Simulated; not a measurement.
# Cl8Tl2PdRe2, a composed functional: a self-consistent calculation at fixed positions

Program: an electronic-structure code (development build), plane waves with its own PAW datasets. The cell is a known structure type with other elements put in, at an estimated volume. It was generated, and needn't be a real material.

## Input

Lengths are in Å, energies in eV and positions fractional. Keys for the starting density, mixing and convergence are left out.

```yaml
crystal:
  lattice:
    - [5.523987, 3.272177, 0.0]
    - [5.523987, -3.272177, 0.0]
    - [3.138323, 0.0, -8.951621]
  atoms:
    - { symbol: Cl, position: [0.9177, 0.9177, 0.695] }
    - { symbol: Cl, position: [0.0823, 0.0823, 0.305] }
    - { symbol: Tl, position: [0.3982, 0.3982, 0.8356] }
    - { symbol: Tl, position: [0.6018, 0.6018, 0.1644] }
    - { symbol: Pd, position: [0.0, 0.0, 0.0] }
    - { symbol: Cl, position: [0.3494, 0.3494, 0.494] }
    - { symbol: Cl, position: [0.6506, 0.6506, 0.506] }
    - { symbol: Re, position: [0.134, 0.134, 0.5993] }
    - { symbol: Re, position: [0.866, 0.866, 0.4007] }
    - { symbol: Cl, position: [0.8965, 0.3759, 0.8711] }
    - { symbol: Cl, position: [0.6241, 0.1035, 0.1289] }
    - { symbol: Cl, position: [0.1035, 0.6241, 0.1289] }
    - { symbol: Cl, position: [0.3759, 0.8965, 0.8711] }
kpoints:
  mp_grid: { grid: [3, 3, 2], shift: [0.0, 0.0, 0.5] }
magnetization:
  spin_polarized: false
scf:
  occupations: { method: fermi_dirac }
  lower_state_search: "off"
hamiltonian:
  pseudopotentials: { kind: paw }
  xc: { exchange: rpbe, correlation: lyp }
basis:
  ecutwfc: 420
```

## Result

- Free energy: -60277.5160 eV per cell, -4636.7320 eV per atom (its zero depends on the PAW datasets)
- Energy extrapolated to zero smearing: -60277.2201 eV per cell
- Valence electrons: 130
- k-points at the start of the run: 6
- Spin: not polarised

Electrons near each atom are the smooth valence density's integral over a sphere (radii in Å: Cl 1.28, Tl 1.40, Pd 1.40, Re 1.40). The spheres may overlap, only waves up to 11 Å⁻¹ are summed, and the values aren't ionic charges.

| Atom | Electrons |
|---|---|
| Cl 1 | 6.29 |
| Cl 2 | 6.29 |
| Tl 3 | 11.14 |
| Tl 4 | 11.14 |
| Pd 5 | 17.67 |
| Cl 6 | 6.28 |
| Cl 7 | 6.28 |
| Re 8 | 13.38 |
| Re 9 | 13.38 |
| Cl 10 | 6.30 |
| Cl 11 | 6.30 |
| Cl 12 | 6.30 |
| Cl 13 | 6.30 |

Long-wave Fourier components of the smooth valence density, as its integral over the cell times exp(-iG·r), in electrons:

| h k l | d, Å | Re | Im |
|---|---|---|---|
| 0 0 1 | 8.952 | 7.22 | 0.00 |
| 0 1 0 | 5.543 | 19.3 | 0.00 |
| 1 0 0 | 5.543 | 19.3 | 0.00 |
| 1 1 1 | 5.338 | 24.7 | 0.00 |
| 1 1 0 | 5.213 | 17.5 | 0.00 |
| 0 1 1 | 5.134 | 14.0 | 0.00 |
| 1 0 1 | 5.134 | 14.0 | 0.00 |
| 0 0 2 | 4.476 | 14.0 | 0.00 |
| 0 1 -1 | 4.380 | -16.4 | 0.00 |
| 1 0 -1 | 4.380 | -16.4 | 0.00 |
| 1 1 2 | 4.139 | -7.28 | 0.00 |
| 1 1 -1 | 3.970 | 13.9 | 0.00 |
| 0 1 2 | 3.827 | 11.9 | 0.00 |
| 1 0 2 | 3.827 | 11.9 | 0.00 |

This state isn't known to be the ground state.
